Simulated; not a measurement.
# C4O4, PBE: a self-consistent calculation at fixed positions

Program: an electronic-structure code (development build), plane waves with its own PAW datasets. The cell is strained, with displaced atoms. It was generated, and needn't be a real material.

## Input

Lengths are in Å, energies in eV and positions fractional. Keys for the starting density, mixing and convergence are left out.

```yaml
crystal:
  lattice:
    - [5.41592325, 0.04235088, 0.09984994]
    - [0.04235088, 5.49804007, 0.01485962]
    - [0.09984994, 0.01485962, 5.63519431]
  atoms:
    - { symbol: C, position: [0.95908271, 0.95727013, 0.9406977] }
    - { symbol: C, position: [0.54560196, 0.03426459, 0.46556439] }
    - { symbol: C, position: [0.45409411, 0.51985544, 0.03618608] }
    - { symbol: C, position: [0.04229502, 0.47155197, 0.52468082] }
    - { symbol: O, position: [0.0696324, 0.07261255, 0.06824004] }
    - { symbol: O, position: [0.43698868, 0.935132, 0.56647361] }
    - { symbol: O, position: [0.57067627, 0.42424125, 0.9290902] }
    - { symbol: O, position: [0.95670728, 0.57193231, 0.42519511] }
kpoints:
  mp_grid: { grid: [4, 4, 3], shift: [0.0, 0.5, 0.0] }
magnetization:
  spin_polarized: false
scf:
  occupations: { method: fermi_dirac }
  lower_state_search: "off"
hamiltonian:
  pseudopotentials: { kind: paw }
  xc: pbe
basis:
  ecutwfc: 420
```

## Result

- Free energy: -3258.0935 eV per cell, -407.2617 eV per atom (its zero depends on the PAW datasets)
- Energy extrapolated to zero smearing: -3258.0935 eV per cell
- Valence electrons: 40
- k-points at the start of the run: 24
- Spin: not polarised

Electrons near each atom are the smooth valence density's integral over a sphere (radii in Å: C 1.06, O 0.95). The spheres may overlap, only waves up to 11 Å⁻¹ are summed, and the values aren't ionic charges.

| Atom | Electrons |
|---|---|
| C 1 | 4.62 |
| C 2 | 5.71 |
| C 3 | 5.53 |
| C 4 | 6.09 |
| O 5 | 5.95 |
| O 6 | 6.34 |
| O 7 | 6.27 |
| O 8 | 6.48 |

Long-wave Fourier components of the smooth valence density, as its integral over the cell times exp(-iG·r), in electrons:

| h k l | d, Å | Re | Im |
|---|---|---|---|
| 0 0 1 | 5.632 | -0.24 | 0.06 |
| 0 1 0 | 5.497 | -0.02 | -0.43 |
| 1 0 0 | 5.413 | 0.30 | -0.68 |
| 1 0 1 | 3.975 | -0.81 | -4.67 |
| 0 1 1 | 3.944 | -0.28 | -4.79 |
| 0 1 -1 | 3.925 | -0.32 | -6.09 |
| 1 1 0 | 3.887 | -0.39 | -2.75 |
| 1 0 -1 | 3.834 | 0.29 | 5.38 |
| 1 -1 0 | 3.828 | -0.78 | -4.29 |
| 1 1 1 | 3.244 | 22.2 | 0.94 |
| 1 -1 1 | 3.199 | 22.6 | -1.23 |
| 1 1 -1 | 3.156 | 21.6 | -2.34 |
| 1 -1 -1 | 3.134 | 21.7 | -0.46 |
| 0 0 2 | 2.816 | 17.6 | 1.04 |

This state isn't known to be the ground state.
